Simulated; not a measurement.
# F6Rb3Y, PBE: a self-consistent calculation at fixed positions

Program: an electronic-structure code (development build), plane waves with its own PAW datasets. The cell matches entry 1529659 of the Crystallography Open Database, at 1.014 times its volume per atom.

## Input

Lengths are in Å, energies in eV and positions fractional. Keys for the starting density, mixing and convergence are left out.

```yaml
crystal:
  lattice:
    - [0.0, 6.58106, 0.0]
    - [6.58106, 0.0, 0.0]
    - [3.29053, 3.29053, -4.722287]
  atoms:
    - { symbol: F, position: [0.21, 0.21, 0.58] }
    - { symbol: F, position: [0.79, 0.79, 0.42] }
    - { symbol: Rb, position: [0.75, 0.25, 0.5] }
    - { symbol: Rb, position: [0.25, 0.75, 0.5] }
    - { symbol: Rb, position: [0.5, 0.5, 0.0] }
    - { symbol: F, position: [0.0, 0.29, 0.0] }
    - { symbol: F, position: [0.29, 0.0, 0.0] }
    - { symbol: F, position: [0.0, 0.71, 0.0] }
    - { symbol: F, position: [0.71, 0.0, 0.0] }
    - { symbol: "Y", position: [0.0, 0.0, 0.0] }
kpoints:
  mp_grid: { grid: [4, 4, 4], shift: [0.0, 0.0, 0.5] }
magnetization:
  spin_polarized: false
scf:
  occupations: { method: fermi_dirac, width: 0.0768 }
  lower_state_search: "off"
hamiltonian:
  pseudopotentials: { kind: paw }
  xc: pbe
basis:
  ecutwfc: 420
```

## Result

- Free energy: -18512.9677 eV per cell, -1851.2968 eV per atom (its zero depends on the PAW datasets)
- Energy extrapolated to zero smearing: -18512.9677 eV per cell
- Valence electrons: 80
- k-points at the start of the run: 11
- Spin: not polarised

Electrons near each atom are the smooth valence density's integral over a sphere (radii in Å: F 0.96, Rb 1.40, Y 1.40). The spheres may overlap, only waves up to 11 Å⁻¹ are summed, and the values aren't ionic charges.

| Atom | Electrons |
|---|---|
| F 1 | 6.76 |
| F 2 | 6.76 |
| Rb 3 | 7.47 |
| Rb 4 | 7.47 |
| Rb 5 | 7.45 |
| F 6 | 6.81 |
| F 7 | 6.81 |
| F 8 | 6.81 |
| F 9 | 6.81 |
| Y 10 | 10.57 |

Long-wave Fourier components of the smooth valence density, as its integral over the cell times exp(-iG·r), in electrons:

| h k l | d, Å | Re | Im |
|---|---|---|---|
| 0 1 0 | 5.399 | 15.0 | 0.00 |
| 0 1 1 | 5.399 | 15.0 | 0.00 |
| 1 0 0 | 5.399 | 15.0 | 0.00 |
| 1 0 1 | 5.399 | 15.0 | 0.00 |
| 0 0 1 | 4.722 | 16.2 | 0.00 |
| 1 1 1 | 4.654 | 7.89 | 0.00 |
| 1 -1 0 | 4.654 | 7.89 | 0.00 |
| 1 1 0 | 3.315 | 3.94 | 0.00 |
| 1 1 2 | 3.315 | 3.94 | 0.00 |
| 1 -1 1 | 3.315 | 3.94 | 0.00 |
| 1 -1 -1 | 3.315 | 3.94 | 0.00 |
| 0 2 1 | 3.291 | 33.2 | 0.00 |
| 2 0 1 | 3.291 | 33.2 | 0.00 |
| 0 1 2 | 2.840 | 1.94 | 0.00 |

This state isn't known to be the ground state.
